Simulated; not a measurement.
# CoC3N2S2, a composed functional: a self-consistent calculation at fixed positions

Program: an electronic-structure code (development build), plane waves with its own PAW datasets. The cell is a crystal's, with a point defect. It was generated, and needn't be a real material.

## Input

Lengths are in Å, energies in eV and positions fractional. Keys for the starting density, mixing and convergence are left out.

```yaml
crystal:
  lattice:
    - [-0.034033, 3.801344, 0.020877]
    - [5.378763, -1.949076, -0.011038]
    - [1.706255, -0.048639, -5.994931]
  atoms:
    - { symbol: Co, position: [0.008807, 0.009056, 0.006228] }
    - { symbol: C, position: [0.75031, 0.518831, 0.785625] }
    - { symbol: C, position: [0.232748, 0.478659, 0.217246] }
    - { symbol: "N", position: [0.842798, 0.724653, 0.83092] }
    - { symbol: "N", position: [0.126511, 0.291628, 0.174682] }
    - { symbol: S, position: [0.607733, 0.223403, 0.740128] }
    - { symbol: S, position: [0.385438, 0.758414, 0.263874] }
    - { symbol: C, position: [0.010958, 0.958754, 0.480855] }
kpoints:
  mp_grid: { grid: [5, 4, 3], shift: [0.0, 0.5, 0.0] }
magnetization:
  spin_polarized: true
scf:
  occupations: { method: fermi_dirac }
hamiltonian:
  pseudopotentials: { kind: paw }
  xc:
    exchange: { pbe: { weight: 1.0, kappa: 1.215, mu: 0.144 } }
    correlation: { lda: 1.0 }
total_charge: 2
basis:
  ecutwfc: 420
```

## Result

- Free energy: -8466.0136 eV per cell, -1058.2517 eV per atom (its zero depends on the PAW datasets)
- Energy extrapolated to zero smearing: -8465.9384 eV per cell
- Valence electrons: 49
- k-points at the start of the run: 30
- Spin: collinear
- Total spin moment of the cell: about 2.9 μB

Electrons near each atom are the smooth valence density's integral over a sphere (radii in Å: Co 1.39, C 1.06, N 1.02, S 1.32). The spheres may overlap, only waves up to 11 Å⁻¹ are summed, and the values aren't ionic charges. The spin moments are the program's own, from other spheres that don't overlap.

| Atom | Electrons | Spin moment, μB |
|---|---|---|
| Co 1 | 16.02 | 2.20 |
| C 2 | 4.51 | 0.01 |
| C 3 | 5.08 | 0.01 |
| N 4 | 5.13 | 0.01 |
| N 5 | 5.41 | 0.00 |
| S 6 | 5.37 | 0.03 |
| S 7 | 5.50 | 0.00 |
| C 8 | 2.75 | 0.32 |

Long-wave Fourier components of the smooth valence density, as its integral over the cell times exp(-iG·r), in electrons:

| h k l | d, Å | Re | Im |
|---|---|---|---|
| 0 0 1 | 5.995 | 17.1 | -1.06 |
| 0 1 0 | 5.156 | 10.7 | -0.01 |
| 0 1 1 | 4.577 | 9.71 | -1.53 |
| 1 -1 0 | 3.583 | 16.0 | 0.19 |
| 1 0 0 | 3.550 | 15.8 | -0.61 |
| 0 1 -1 | 3.468 | 9.94 | -1.21 |
| 1 -1 -1 | 3.229 | 0.13 | 0.89 |
| 1 0 1 | 3.173 | 0.24 | -1.79 |
| 0 0 2 | 2.997 | 1.74 | -0.18 |
| 0 1 2 | 2.968 | 11.8 | -0.34 |
| 1 0 -1 | 2.948 | 24.3 | 1.27 |
| 1 -1 1 | 2.942 | 24.5 | 0.76 |
| 0 2 1 | 2.646 | 12.7 | -2.64 |
| 0 2 0 | 2.578 | 7.22 | -0.25 |

This state isn't known to be the ground state.
